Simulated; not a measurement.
# F2, r2SCAN: a self-consistent calculation at fixed positions

Program: an electronic-structure code (development build), plane waves with its own PAW datasets. The system is an isolated atom, molecule or cluster in a periodic box.

## Input

Lengths are in Å, energies in eV and positions fractional. Keys for the starting density, mixing and convergence are left out.

```yaml
crystal:
  lattice:
    - [9.431024, 0.0, 0.0]
    - [0.0, 10.251766, 0.0]
    - [0.0, 0.0, 9.035017]
  atoms:
    - { symbol: F, position: [0.687251, 0.903817, 0.172231] }
    - { symbol: F, position: [0.68303, 0.794248, 0.246242] }
kpoints:
  mp_grid: { grid: [1, 1, 1], shift: [0.0, 0.0, 0.0] }
magnetization:
  spin_polarized: false
scf:
  occupations: { method: fermi_dirac }
  lower_state_search: "off"
hamiltonian:
  pseudopotentials: { kind: paw }
  xc: r2scan
basis:
  ecutwfc: 500
```

## Result

- Free energy: -1613.5307 eV per cell, -806.7654 eV per atom (its zero depends on the PAW datasets)
- Energy extrapolated to zero smearing: -1613.5307 eV per cell
- Valence electrons: 14
- k-points at the start of the run: 1
- Spin: not polarised

Electrons near each atom are the smooth valence density's integral over a sphere (radii in Å: F 0.96). The spheres may overlap, only waves up to 11 Å⁻¹ are summed, and the values aren't ionic charges.

| Atom | Electrons |
|---|---|
| F 1 | 6.83 |
| F 2 | 6.83 |

Long-wave Fourier components of the smooth valence density, as its integral over the cell times exp(-iG·r), in electrons:

| h k l | d, Å | Re | Im |
|---|---|---|---|
| 0 1 0 | 10.252 | 7.49 | 10.4 |
| 1 0 0 | 9.431 | -5.38 | 12.5 |
| 0 0 1 | 9.035 | 3.34 | -12.7 |
| 1 1 0 | 6.941 | -12.1 | 2.64 |
| 1 -1 0 | 6.941 | 6.44 | 10.7 |
| 0 1 1 | 6.778 | 12.2 | -4.69 |
| 0 1 -1 | 6.778 | -7.07 | 8.53 |
| 1 0 1 | 6.524 | 10.1 | 7.90 |
| 1 0 -1 | 6.524 | -12.6 | -1.92 |
| 1 1 1 | 5.504 | -0.53 | 12.7 |
| 1 1 -1 | 5.504 | -4.83 | -9.49 |
| 1 -1 1 | 5.504 | 10.4 | -3.05 |
| 1 -1 -1 | 5.504 | -8.90 | 9.11 |
| 0 2 0 | 5.126 | -3.13 | 9.26 |

This state isn't known to be the ground state.
